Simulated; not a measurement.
# ErSe, HSE06: a self-consistent calculation at fixed positions

Program: an electronic-structure code (development build), plane waves with its own PAW datasets. The cell is a known structure type with other elements put in, at an estimated volume. It was generated, and needn't be a real material.

## Input

Lengths are in Å, energies in eV and positions fractional. Keys for the starting density, mixing and convergence are left out.

```yaml
crystal:
  lattice:
    - [0.0, 2.858491, 2.858491]
    - [2.858491, 0.0, 2.858491]
    - [2.858491, 2.858491, 0.0]
  atoms:
    - { symbol: Er, position: [0.0, 0.0, 0.0], spin: 3.0 }
    - { symbol: Se, position: [0.5, 0.5, 0.5], spin: 0.0 }
kpoints:
  mp_grid: { grid: [3, 3, 3], shift: [0, 0, 0] }
magnetization:
  spin_polarized: true
scf:
  occupations: { method: fermi_dirac, width: 0.0491 }
hamiltonian:
  pseudopotentials: { kind: paw }
  xc: hse06
basis:
  ecutwfc: 420
```

## Result

The hybrid ran on the mesh above. Its free energy and density were then corrected to a 5×5×5 mesh, by adding the change that a PBE run showed between the two meshes.

- Free energy: -17561.3597 eV per cell, -8780.6799 eV per atom (its zero depends on the PAW datasets)
- Valence electrons: 38
- Spin: collinear
- Total spin moment of the cell: about 2.6 μB

Electrons near each atom are the smooth valence density's integral over a sphere (radii in Å: Er 1.40, Se 1.40). The spheres may overlap, only waves up to 11 Å⁻¹ are summed, and the values aren't ionic charges. The spin moments are the program's own, from other spheres that don't overlap.

| Atom | Electrons | Spin moment, μB |
|---|---|---|
| Er 1 | 19.83 | 2.85 |
| Se 2 | 15.27 | -0.02 |

Long-wave Fourier components of the smooth valence density, as its integral over the cell times exp(-iG·r), in electrons:

| h k l | d, Å | Re | Im |
|---|---|---|---|
| 0 0 1 | 3.301 | 3.68 | 0.00 |
| 0 1 0 | 3.301 | 3.68 | 0.00 |
| 1 0 0 | 3.301 | 3.68 | 0.00 |
| 1 1 1 | 3.301 | 3.64 | 0.00 |
| 0 1 1 | 2.858 | 24.5 | 0.00 |
| 1 0 1 | 2.858 | 24.5 | 0.00 |
| 1 1 0 | 2.858 | 24.5 | 0.00 |
| 0 1 -1 | 2.021 | 18.1 | 0.00 |
| 1 0 -1 | 2.021 | 18.1 | 0.00 |
| 1 1 2 | 2.021 | 18.1 | 0.00 |
| 1 -1 0 | 2.021 | 18.1 | 0.00 |
| 1 2 1 | 2.021 | 18.1 | 0.00 |
| 2 1 1 | 2.021 | 18.1 | 0.00 |
| 0 1 2 | 1.724 | 1.79 | 0.00 |

This state isn't known to be the ground state. A hybrid can settle in a wrong state on a partly filled d or f shell, so these values are doubtful.
